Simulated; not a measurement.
# SrZrO3, PBE: a self-consistent calculation at fixed positions

Program: an electronic-structure code (development build), plane waves with its own PAW datasets. The cell is strained, with displaced atoms. It was generated, and needn't be a real material.

## Input

Lengths are in Å, energies in eV and positions fractional. Keys for the starting density, mixing and convergence are left out.

```yaml
crystal:
  lattice:
    - [4.088878, 0.059562, 0.047213]
    - [0.059562, 4.218421, -0.022409]
    - [0.047213, -0.022409, 4.196807]
  atoms:
    - { symbol: Sr, position: [0.987615, 0.996461, 0.004521] }
    - { symbol: Zr, position: [0.509464, 0.503313, 0.497047] }
    - { symbol: O, position: [0.975797, 0.982204, 0.520755] }
    - { symbol: O, position: [0.505293, 0.006119, 0.984563] }
    - { symbol: O, position: [0.990593, 0.508113, 0.995027] }
kpoints:
  mp_grid: { grid: [5, 4, 4], shift: [0.0, 0.0, 0.0] }
magnetization:
  spin_polarized: false
scf:
  occupations: { method: tetrahedron }
  lower_state_search: "off"
hamiltonian:
  pseudopotentials: { kind: paw }
  xc: pbe
basis:
  ecutwfc: 420
```

## Result

- Free energy: -9425.8998 eV per cell, -1885.1800 eV per atom (its zero depends on the PAW datasets)
- Valence electrons: 40
- k-points at the start of the run: 42
- Spin: not polarised

Electrons near each atom are the smooth valence density's integral over a sphere (radii in Å: Sr 1.40, Zr 1.40, O 0.95). The spheres may overlap, only waves up to 11 Å⁻¹ are summed, and the values aren't ionic charges.

| Atom | Electrons |
|---|---|
| Sr 1 | 9.27 |
| Zr 2 | 9.38 |
| O 3 | 5.60 |
| O 4 | 5.62 |
| O 5 | 5.60 |

Long-wave Fourier components of the smooth valence density, as the integral over the cell of the density times exp(-iG·r), in electrons:

| h k l | d, Å | Re | Im |
|---|---|---|---|
| 0 1 0 | 4.217 | 4.13 | 0.97 |
| 0 0 1 | 4.196 | 4.18 | 1.02 |
| 1 0 0 | 4.087 | 4.10 | 2.25 |
| 0 1 -1 | 2.991 | 6.09 | -1.31 |
| 1 1 0 | 2.978 | 5.79 | 1.43 |
| 1 0 1 | 2.962 | 5.91 | -0.04 |
| 0 1 1 | 2.958 | 5.90 | 0.34 |
| 1 0 -1 | 2.894 | 5.89 | -0.49 |
| 1 -1 0 | 2.893 | 5.73 | -0.31 |
| 1 1 1 | 2.439 | -12.3 | -0.25 |
| 1 1 -1 | 2.418 | -11.9 | 0.15 |
| 1 -1 1 | 2.409 | -12.1 | -0.41 |
| 1 -1 -1 | 2.356 | -11.8 | -0.05 |
| 0 2 0 | 2.108 | 15.8 | 0.10 |

This state isn't known to be the ground state.
